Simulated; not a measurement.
# Ho4Ni4Ge4, r2SCAN: a self-consistent calculation at fixed positions

Program: an electronic-structure code (development build), plane waves with its own PAW datasets. The cell is a known structure type with other elements put in, at an estimated volume. It was generated, and needn't be a real material.

## Input

Lengths are in Å, energies in eV and positions fractional. Keys for the starting density, mixing and convergence are left out.

```yaml
crystal:
  lattice:
    - [6.76995, 0.0, 0.0]
    - [0.0, 4.249235, 0.0]
    - [0.0, 0.0, 7.273895]
  atoms:
    - { symbol: Ho, position: [0.023, 0.25, 0.195] }
    - { symbol: Ho, position: [0.477, 0.75, 0.695] }
    - { symbol: Ho, position: [0.523, 0.25, 0.305] }
    - { symbol: Ho, position: [0.977, 0.75, 0.805] }
    - { symbol: Ni, position: [0.798, 0.25, 0.589] }
    - { symbol: Ni, position: [0.702, 0.75, 0.089] }
    - { symbol: Ni, position: [0.298, 0.25, 0.911] }
    - { symbol: Ni, position: [0.202, 0.75, 0.411] }
    - { symbol: Ge, position: [0.19, 0.25, 0.573] }
    - { symbol: Ge, position: [0.31, 0.75, 0.073] }
    - { symbol: Ge, position: [0.69, 0.25, 0.927] }
    - { symbol: Ge, position: [0.81, 0.75, 0.427] }
kpoints:
  mp_grid: { grid: [3, 4, 3], shift: [0.5, 0.5, 0.0] }
magnetization:
  spin_polarized: false
scf:
  occupations: { method: fermi_dirac, width: 0.0985 }
  lower_state_search: standard
hamiltonian:
  pseudopotentials: { kind: paw }
  xc: r2scan
basis:
  ecutwfc: 500
```

## Result

- Free energy: -85913.2013 eV per cell, -7159.4334 eV per atom (its zero depends on the PAW datasets)
- Energy extrapolated to zero smearing: -85912.4683 eV per cell
- Valence electrons: 212
- k-points at the start of the run: 8
- Spin: not polarised

Electrons near each atom are the smooth valence density's integral over a sphere (radii in Å: Ho 1.40, Ni 1.38, Ge 1.40). The spheres may overlap, only waves up to 11 Å⁻¹ are summed, and the values aren't ionic charges.

| Atom | Electrons |
|---|---|
| Ho 1 | 18.97 |
| Ho 2 | 18.97 |
| Ho 3 | 18.97 |
| Ho 4 | 18.97 |
| Ni 5 | 17.83 |
| Ni 6 | 17.83 |
| Ni 7 | 17.83 |
| Ni 8 | 17.83 |
| Ge 9 | 13.24 |
| Ge 10 | 13.24 |
| Ge 11 | 13.24 |
| Ge 12 | 13.24 |

Long-wave Fourier components of the smooth valence density, as its integral over the cell times exp(-iG·r), in electrons:

| h k l | d, Å | Re | Im |
|---|---|---|---|
| 1 0 1 | 4.956 | -8.79 | 0.00 |
| 1 0 -1 | 4.956 | -8.79 | 0.00 |
| 0 1 1 | 3.669 | -6.89 | 0.00 |
| 0 1 -1 | 3.669 | 6.89 | 0.00 |
| 0 0 2 | 3.637 | 5.06 | 0.00 |
| 2 0 0 | 3.385 | -21.9 | 0.00 |
| 1 1 1 | 3.226 | -14.8 | 0.00 |
| 1 1 -1 | 3.226 | -14.8 | 0.00 |
| 1 -1 1 | 3.226 | 14.8 | 0.00 |
| 1 -1 -1 | 3.226 | 14.8 | 0.00 |
| 1 0 2 | 3.204 | 13.5 | 0.00 |
| 1 0 -2 | 3.204 | -13.5 | 0.00 |
| 2 0 1 | 3.069 | -19.5 | 0.00 |
| 2 0 -1 | 3.069 | 19.5 | 0.00 |

This state isn't known to be the ground state.
